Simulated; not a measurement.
# BaYNi2Rh5, PBE with spin-orbit coupling: a self-consistent calculation at fixed positions

Program: an electronic-structure code (development build), plane waves with its own PAW datasets. The cell is a known structure type with other elements put in, at an estimated volume. It was generated, and needn't be a real material.

## Input

Lengths are in Å, energies in eV and positions fractional. Keys for the starting density, mixing and convergence are left out.

```yaml
crystal:
  lattice:
    - [4.144861, 0.0, 0.0]
    - [0.0, 4.144861, 0.0]
    - [0.0, 0.0, 7.98932]
  atoms:
    - { symbol: Ba, position: [0.0, 0.0, 0.0] }
    - { symbol: "Y", position: [0.0, 0.0, 0.5] }
    - { symbol: Ni, position: [0.5, 0.5, 0.2593] }
    - { symbol: Ni, position: [0.5, 0.5, 0.7407] }
    - { symbol: Rh, position: [0.5, 0.5, 0.0] }
    - { symbol: Rh, position: [0.0, 0.5, 0.3122] }
    - { symbol: Rh, position: [0.5, 0.0, 0.3122] }
    - { symbol: Rh, position: [0.0, 0.5, 0.6878] }
    - { symbol: Rh, position: [0.5, 0.0, 0.6878] }
kpoints:
  mp_grid: { grid: [4, 4, 3], shift: [0.0, 0.0, 0.0] }
magnetization:
  noncollinear: true
  spin_orbit: true
scf:
  occupations: { method: cold, width: 0.2072 }
hamiltonian:
  pseudopotentials: { kind: paw_fr }
  xc: pbe
basis:
  ecutwfc: 420
```

## Result

- Free energy: -53498.0209 eV per cell, -5944.2245 eV per atom (its zero depends on the PAW datasets)
- Energy extrapolated to zero smearing: -53498.0353 eV per cell
- Valence electrons: 142
- k-points at the start of the run: 12
- Spin: spinor wavefunctions, with every site's spin moment under 0.01 μB

Electrons near each atom are the smooth valence density's integral over a sphere (radii in Å: Ba 1.40, Y 1.40, Ni 1.38, Rh 1.40). The spheres may overlap, only waves up to 11 Å⁻¹ are summed, and the values aren't ionic charges.

| Atom | Electrons |
|---|---|
| Ba 1 | 7.61 |
| Y 2 | 9.75 |
| Ni 3 | 19.63 |
| Ni 4 | 19.63 |
| Rh 5 | 16.85 |
| Rh 6 | 16.85 |
| Rh 7 | 16.85 |
| Rh 8 | 16.85 |
| Rh 9 | 16.85 |

Long-wave Fourier components of the smooth valence density, as its integral over the cell times exp(-iG·r), in electrons:

| h k l | d, Å | Re | Im |
|---|---|---|---|
| 0 0 1 | 7.989 | -11.6 | 0.00 |
| 0 1 0 | 4.145 | -31.2 | 0.00 |
| 1 0 0 | 4.145 | -31.2 | 0.00 |
| 0 0 2 | 3.995 | -41.6 | 0.00 |
| 0 1 1 | 3.679 | -12.5 | 0.00 |
| 0 1 -1 | 3.679 | -12.5 | 0.00 |
| 1 0 1 | 3.679 | -12.5 | 0.00 |
| 1 0 -1 | 3.679 | -12.5 | 0.00 |
| 1 1 0 | 2.931 | 3.68 | 0.00 |
| 1 -1 0 | 2.931 | 3.68 | 0.00 |
| 0 1 2 | 2.876 | 24.2 | 0.00 |
| 0 1 -2 | 2.876 | 24.2 | 0.00 |
| 1 0 2 | 2.876 | 24.2 | 0.00 |
| 1 0 -2 | 2.876 | 24.2 | 0.00 |

This state isn't known to be the ground state.
